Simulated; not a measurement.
# Cl6Cs2NaTbBr, PBE: a self-consistent calculation at fixed positions

Program: an electronic-structure code (development build), plane waves with its own PAW datasets. The cell is a crystal's, with a point defect. It was generated, and needn't be a real material.

## Input

Lengths are in Å, energies in eV and positions fractional. Keys for the starting density, mixing and convergence are left out.

```yaml
crystal:
  lattice:
    - [-0.080725, 5.596258, 5.642247]
    - [5.513823, 0.018443, 5.543079]
    - [5.501055, 5.484323, 0.03121]
  atoms:
    - { symbol: Cl, position: [0.742583, 0.217095, 0.259542] }
    - { symbol: Cl, position: [0.246444, 0.762349, 0.245714] }
    - { symbol: Cl, position: [0.259258, 0.757576, 0.767824] }
    - { symbol: Cl, position: [0.755641, 0.252752, 0.765787] }
    - { symbol: Cl, position: [0.246764, 0.248939, 0.751469] }
    - { symbol: Cl, position: [0.753901, 0.732814, 0.275021] }
    - { symbol: Cs, position: [0.230573, 0.268268, 0.243017] }
    - { symbol: Cs, position: [0.749878, 0.736467, 0.728595] }
    - { symbol: Na, position: [0.503976, 0.509736, 0.482086] }
    - { symbol: Tb, position: [0.986276, 0.019463, 0.979974] }
    - { symbol: Br, position: [0.980611, 0.687904, 0.017772] }
kpoints:
  mp_grid: { grid: [3, 3, 3], shift: [0.5, 0.5, 0.5] }
magnetization:
  spin_polarized: false
scf:
  occupations: { method: fermi_dirac }
  lower_state_search: "off"
hamiltonian:
  pseudopotentials: { kind: paw }
  xc: pbe
basis:
  ecutwfc: 420
```

## Result

- Free energy: -32041.3506 eV per cell, -2912.8501 eV per atom (its zero depends on the PAW datasets)
- Energy extrapolated to zero smearing: -32040.8949 eV per cell
- Valence electrons: 95
- k-points at the start of the run: 14
- Spin: not polarised

Electrons near each atom are the smooth valence density's integral over a sphere (radii in Å: Cl 1.28, Cs 1.40, Na 1.40, Tb 1.40, Br 1.40). The spheres may overlap, only waves up to 11 Å⁻¹ are summed, and the values aren't ionic charges.

| Atom | Electrons |
|---|---|
| Cl 1 | 6.24 |
| Cl 2 | 6.21 |
| Cl 3 | 6.37 |
| Cl 4 | 6.29 |
| Cl 5 | 6.22 |
| Cl 6 | 6.54 |
| Cs 7 | 6.70 |
| Cs 8 | 6.68 |
| Na 9 | 8.24 |
| Tb 10 | 17.12 |
| Br 11 | 6.88 |

Long-wave Fourier components of the smooth valence density, as its integral over the cell times exp(-iG·r), in electrons:

| h k l | d, Å | Re | Im |
|---|---|---|---|
| 1 0 0 | 6.523 | 14.9 | 2.22 |
| 1 1 1 | 6.398 | 11.1 | 6.14 |
| 0 1 0 | 6.370 | 6.15 | 3.55 |
| 0 0 1 | 6.350 | 13.5 | 0.53 |
| 1 1 0 | 5.576 | 20.4 | 2.42 |
| 0 1 1 | 5.547 | 21.9 | 3.44 |
| 1 0 1 | 5.529 | 27.7 | 0.72 |
| 2 1 1 | 3.973 | 18.2 | 8.96 |
| 1 0 -1 | 3.956 | 25.0 | -2.12 |
| 1 -1 0 | 3.949 | 19.2 | -0.24 |
| 1 2 1 | 3.909 | 18.1 | -4.65 |
| 1 1 2 | 3.884 | 19.0 | 10.9 |
| 0 1 -1 | 3.881 | 18.1 | -1.68 |
| 2 1 0 | 3.396 | 2.00 | 4.29 |

This state isn't known to be the ground state.
